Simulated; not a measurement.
# Tm2Co4, PBE: a self-consistent calculation at fixed positions

Program: an electronic-structure code (development build), plane waves with its own PAW datasets. The cell is disordered. It was generated, and needn't be a real material.

## Input

Lengths are in Å, energies in eV and positions fractional. Keys for the starting density, mixing and convergence are left out.

```yaml
crystal:
  lattice:
    - [4.901193, -0.355818, -0.334501]
    - [0.079517, 4.986559, 0.446104]
    - [-0.077343, 0.604451, 3.933974]
  atoms:
    - { symbol: Tm, position: [0.742778, 0.275836, 0.828149] }
    - { symbol: Tm, position: [0.389088, 0.54842, 0.197395] }
    - { symbol: Co, position: [0.242028, 0.106198, 0.984307] }
    - { symbol: Co, position: [0.897322, 0.604304, 0.256416] }
    - { symbol: Co, position: [0.686807, 0.929403, 0.427316] }
    - { symbol: Co, position: [0.12078, 0.822586, 0.634101] }
kpoints:
  mp_grid: { grid: [4, 4, 5], shift: [0.0, 0.5, 0.0] }
magnetization:
  spin_polarized: false
scf:
  occupations: { method: fermi_dirac }
  lower_state_search: "off"
hamiltonian:
  pseudopotentials: { kind: paw }
  xc: pbe
basis:
  ecutwfc: 420
```

## Result

- Free energy: -46323.5142 eV per cell, -7720.5857 eV per atom (its zero depends on the PAW datasets)
- Energy extrapolated to zero smearing: -46323.0255 eV per cell
- Valence electrons: 114
- k-points at the start of the run: 40
- Spin: not polarised

Electrons near each atom are the smooth valence density's integral over a sphere (radii in Å: Tm 1.40, Co 1.39). The spheres may overlap, only waves up to 11 Å⁻¹ are summed, and the values aren't ionic charges.

| Atom | Electrons |
|---|---|
| Tm 1 | 21.26 |
| Tm 2 | 21.30 |
| Co 3 | 16.69 |
| Co 4 | 17.01 |
| Co 5 | 16.76 |
| Co 6 | 16.85 |

Long-wave Fourier components of the smooth valence density, as its integral over the cell times exp(-iG·r), in electrons:

| h k l | d, Å | Re | Im |
|---|---|---|---|
| 1 0 0 | 4.898 | 2.06 | 4.52 |
| 0 1 0 | 4.858 | -1.61 | 6.44 |
| 0 0 1 | 3.852 | 5.69 | -9.55 |
| 1 -1 0 | 3.521 | -5.68 | -11.8 |
| 0 1 1 | 3.436 | 11.7 | -4.41 |
| 1 1 0 | 3.382 | 13.7 | 7.25 |
| 1 0 -1 | 3.161 | -2.81 | -23.8 |
| 1 -1 -1 | 2.962 | -12.8 | 10.9 |
| 1 0 1 | 2.910 | -8.59 | -3.56 |
| 0 1 -1 | 2.723 | -28.5 | -45.7 |
| 1 1 1 | 2.684 | 13.7 | 4.97 |
| 2 0 0 | 2.449 | -26.6 | 2.82 |
| 0 2 0 | 2.429 | 3.90 | -7.64 |
| 1 1 -1 | 2.419 | -2.63 | -38.9 |

This state isn't known to be the ground state.
